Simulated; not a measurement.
# Sb8Ni2, PBE: a self-consistent calculation at fixed positions

Program: an electronic-structure code (development build), plane waves with its own PAW datasets. The cell is a known structure type with other elements put in, then strained and with its atoms displaced. It was generated, and needn't be a real material.

## Input

Lengths are in Å, energies in eV and positions fractional. Keys for the starting density, mixing and convergence are left out.

```yaml
crystal:
  lattice:
    - [6.342752, -0.011317, 0.002216]
    - [-0.011317, 6.383348, -0.014766]
    - [0.001988, -0.013246, 5.70747]
  atoms:
    - { symbol: Sb, position: [0.188507, 0.661179, 0.253372] }
    - { symbol: Sb, position: [0.337935, 0.141213, 0.227875] }
    - { symbol: Sb, position: [0.861536, 0.330304, 0.270867] }
    - { symbol: Sb, position: [0.682011, 0.828206, 0.25625] }
    - { symbol: Sb, position: [0.146835, 0.305455, 0.765066] }
    - { symbol: Sb, position: [0.34898, 0.826239, 0.733839] }
    - { symbol: Sb, position: [0.809425, 0.690274, 0.765716] }
    - { symbol: Sb, position: [0.665235, 0.182199, 0.769922] }
    - { symbol: Ni, position: [0.98554, 0.957908, 0.025199] }
    - { symbol: Ni, position: [0.51363, 0.496175, 0.999258] }
kpoints:
  mp_grid: { grid: [3, 3, 3], shift: [0.0, 0.5, 0.0] }
magnetization:
  spin_polarized: false
scf:
  occupations: { method: fermi_dirac }
  lower_state_search: "off"
hamiltonian:
  pseudopotentials: { kind: paw }
  xc: pbe
basis:
  ecutwfc: 420
```

## Result

- Free energy: -63554.3002 eV per cell, -6355.4300 eV per atom (its zero depends on the PAW datasets)
- Energy extrapolated to zero smearing: -63554.2076 eV per cell
- Valence electrons: 156
- k-points at the start of the run: 14
- Spin: not polarised

Electrons near each atom are the smooth valence density's integral over a sphere (radii in Å: Sb 1.40, Ni 1.38). The spheres may overlap, only waves up to 11 Å⁻¹ are summed, and the values aren't ionic charges.

| Atom | Electrons |
|---|---|
| Sb 1 | 13.08 |
| Sb 2 | 13.03 |
| Sb 3 | 13.01 |
| Sb 4 | 13.12 |
| Sb 5 | 12.99 |
| Sb 6 | 13.01 |
| Sb 7 | 13.13 |
| Sb 8 | 13.06 |
| Ni 9 | 17.74 |
| Ni 10 | 17.62 |

Long-wave Fourier components of the smooth valence density, as its integral over the cell times exp(-iG·r), in electrons:

| h k l | d, Å | Re | Im |
|---|---|---|---|
| 0 1 0 | 6.383 | 2.74 | 4.59 |
| 1 0 0 | 6.343 | -0.51 | 3.99 |
| 0 0 1 | 5.707 | 34.9 | -2.57 |
| 1 -1 0 | 4.507 | 11.2 | 0.26 |
| 1 1 0 | 4.491 | 7.86 | -1.90 |
| 0 1 -1 | 4.264 | -1.86 | 2.51 |
| 0 1 1 | 4.245 | 2.18 | -0.68 |
| 1 0 1 | 4.244 | -3.78 | -2.33 |
| 1 0 -1 | 4.241 | 2.05 | 7.17 |
| 1 -1 1 | 3.544 | 31.4 | -5.15 |
| 1 1 -1 | 3.534 | 22.2 | 7.62 |
| 1 -1 -1 | 3.531 | 31.5 | -7.19 |
| 1 1 1 | 3.525 | 27.6 | 5.65 |
| 0 2 0 | 3.192 | -15.3 | 6.16 |

This state isn't known to be the ground state.
